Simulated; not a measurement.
# GeAg2S4Ba, HSE06: a self-consistent calculation at fixed positions

Program: an electronic-structure code (development build), plane waves with its own PAW datasets. The cell is strained, with displaced atoms. It was generated, and needn't be a real material.

## Input

Lengths are in Å, energies in eV and positions fractional. Keys for the starting density, mixing and convergence are left out.

```yaml
crystal:
  lattice:
    - [-3.472615, 3.446943, 4.07664]
    - [3.516744, -3.503926, 4.162756]
    - [3.484825, 3.516136, -4.125172]
  atoms:
    - { symbol: Ge, position: [0.497457, 0.511682, 0.002939] }
    - { symbol: Ag, position: [0.745686, 0.228037, 0.493772] }
    - { symbol: Ag, position: [0.254781, 0.756602, 0.507145] }
    - { symbol: S, position: [0.527355, 0.532566, 0.367352] }
    - { symbol: S, position: [0.468151, 0.854088, 0.008874] }
    - { symbol: S, position: [0.156877, 0.168817, 0.629627] }
    - { symbol: S, position: [0.841497, 0.468108, 0.997108] }
    - { symbol: Ba, position: [0.012461, 0.015815, 0.008575] }
kpoints:
  mp_grid: { grid: [2, 2, 2], shift: [0, 0, 0] }
magnetization:
  spin_polarized: false
scf:
  occupations: { method: gaussian, width: 0.013 }
hamiltonian:
  pseudopotentials: { kind: paw }
  xc: hse06
basis:
  ecutwfc: 420
```

## Result

The hybrid ran on the mesh above. Its free energy and density were then corrected to a 4×4×4 mesh, by adding the change that a PBE run showed between the two meshes.

- Free energy: -29055.0000 eV per cell, -3631.8750 eV per atom (its zero depends on the PAW datasets)
- Valence electrons: 86
- k-points at the start of the run: 8
- Spin: not polarised

Electrons near each atom are the smooth valence density's integral over a sphere (radii in Å: Ge 1.40, Ag 1.40, S 1.32, Ba 1.40). The spheres may overlap, only waves up to 11 Å⁻¹ are summed, and the values aren't ionic charges.

| Atom | Electrons |
|---|---|
| Ge 1 | 13.26 |
| Ag 2 | 17.99 |
| Ag 3 | 17.94 |
| S 4 | 5.37 |
| S 5 | 5.39 |
| S 6 | 5.38 |
| S 7 | 5.33 |
| Ba 8 | 7.30 |

Long-wave Fourier components of the smooth valence density, as the integral over the cell of the density times exp(-iG·r), in electrons:

| h k l | d, Å | Re | Im |
|---|---|---|---|
| 0 1 0 | 5.364 | -6.47 | -0.01 |
| 0 1 -1 | 5.355 | -11.1 | 0.39 |
| 1 0 -1 | 5.307 | -9.81 | -1.03 |
| 1 0 0 | 5.282 | -10.4 | -0.81 |
| 0 0 1 | 4.946 | -11.3 | -0.70 |
| 1 -1 0 | 4.928 | -11.7 | 2.99 |
| 1 1 -1 | 4.119 | -19.5 | -2.43 |
| 1 -1 -1 | 3.501 | 32.9 | -0.37 |
| 1 -1 1 | 3.481 | 33.2 | -1.28 |
| 0 2 -1 | 3.188 | 39.6 | 10.3 |
| 1 1 -2 | 3.169 | 39.0 | -8.22 |
| 1 1 0 | 3.162 | 38.5 | -8.91 |
| 2 0 -1 | 3.134 | 38.7 | 9.23 |
| 1 -2 0 | 2.936 | -8.92 | 5.04 |

This state isn't known to be the ground state.
